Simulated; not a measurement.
# Be2K2F8Pb, PBE: a self-consistent calculation at fixed positions

Program: an electronic-structure code (development build), plane waves with its own PAW datasets. The cell is strained, with displaced atoms. It was generated, and needn't be a real material.

## Input

Lengths are in Å, energies in eV and positions fractional. Keys for the starting density, mixing and convergence are left out.

```yaml
crystal:
  lattice:
    - [5.405872, 0.111555, 0.06692]
    - [-2.606327, 4.532731, 0.087248]
    - [-2.586905, 1.648321, 6.877725]
  atoms:
    - { symbol: Be, position: [0.425141, 0.570678, 0.232492] }
    - { symbol: Be, position: [0.573296, 0.406936, 0.775465] }
    - { symbol: K, position: [0.178767, 0.818117, 0.598892] }
    - { symbol: K, position: [0.822991, 0.201938, 0.4032] }
    - { symbol: F, position: [0.36433, 0.709454, 0.992713] }
    - { symbol: F, position: [0.686944, 0.354453, 0.995554] }
    - { symbol: Pb, position: [0.004446, 0.968679, 0.006494] }
    - { symbol: F, position: [0.324974, 0.772335, 0.273107] }
    - { symbol: F, position: [0.260901, 0.254002, 0.271727] }
    - { symbol: F, position: [0.764355, 0.743058, 0.331521] }
    - { symbol: F, position: [0.747852, 0.297299, 0.683204] }
    - { symbol: F, position: [0.283637, 0.254384, 0.73551] }
    - { symbol: F, position: [0.736343, 0.724018, 0.724868] }
kpoints:
  mp_grid: { grid: [4, 4, 3], shift: [0.0, 0.5, 0.5] }
magnetization:
  spin_polarized: false
scf:
  occupations: { method: fermi_dirac }
  lower_state_search: "off"
hamiltonian:
  pseudopotentials: { kind: paw }
  xc: pbe
basis:
  ecutwfc: 420
```

## Result

- Free energy: -21648.5645 eV per cell, -1665.2742 eV per atom (its zero depends on the PAW datasets)
- Energy extrapolated to zero smearing: -21648.5645 eV per cell
- Valence electrons: 92
- k-points at the start of the run: 24
- Spin: not polarised

Electrons near each atom are the smooth valence density's integral over a sphere (radii in Å: Be 1.31, K 1.40, F 0.96, Pb 1.40). The spheres may overlap, only waves up to 11 Å⁻¹ are summed, and the values aren't ionic charges.

| Atom | Electrons |
|---|---|
| Be 1 | 5.76 |
| Be 2 | 7.38 |
| K 3 | 7.90 |
| K 4 | 7.88 |
| F 5 | 6.72 |
| F 6 | 6.76 |
| Pb 7 | 11.68 |
| F 8 | 6.78 |
| F 9 | 6.82 |
| F 10 | 6.75 |
| F 11 | 6.73 |
| F 12 | 6.84 |
| F 13 | 6.83 |

Long-wave Fourier components of the smooth valence density, as its integral over the cell times exp(-iG·r), in electrons:

| h k l | d, Å | Re | Im |
|---|---|---|---|
| 0 0 1 | 6.863 | 3.53 | 0.45 |
| 1 0 0 | 4.665 | 2.81 | 1.72 |
| 1 -1 -1 | 4.469 | -3.15 | -1.59 |
| 0 1 0 | 4.424 | 4.68 | 2.81 |
| 0 1 1 | 4.267 | 5.99 | -1.28 |
| 1 0 -1 | 4.230 | 4.88 | -3.77 |
| 1 -1 0 | 4.169 | 7.80 | -5.58 |
| 1 0 1 | 3.570 | -7.67 | -3.27 |
| 0 0 2 | 3.431 | -6.99 | 1.20 |
| 1 -1 -2 | 3.428 | -2.93 | -5.41 |
| 0 1 -1 | 3.339 | -4.27 | 5.00 |
| 0 1 2 | 3.143 | 7.51 | 3.26 |
| 1 -1 1 | 3.051 | 14.3 | 0.03 |
| 1 0 -2 | 3.039 | 13.9 | 5.51 |

This state isn't known to be the ground state.
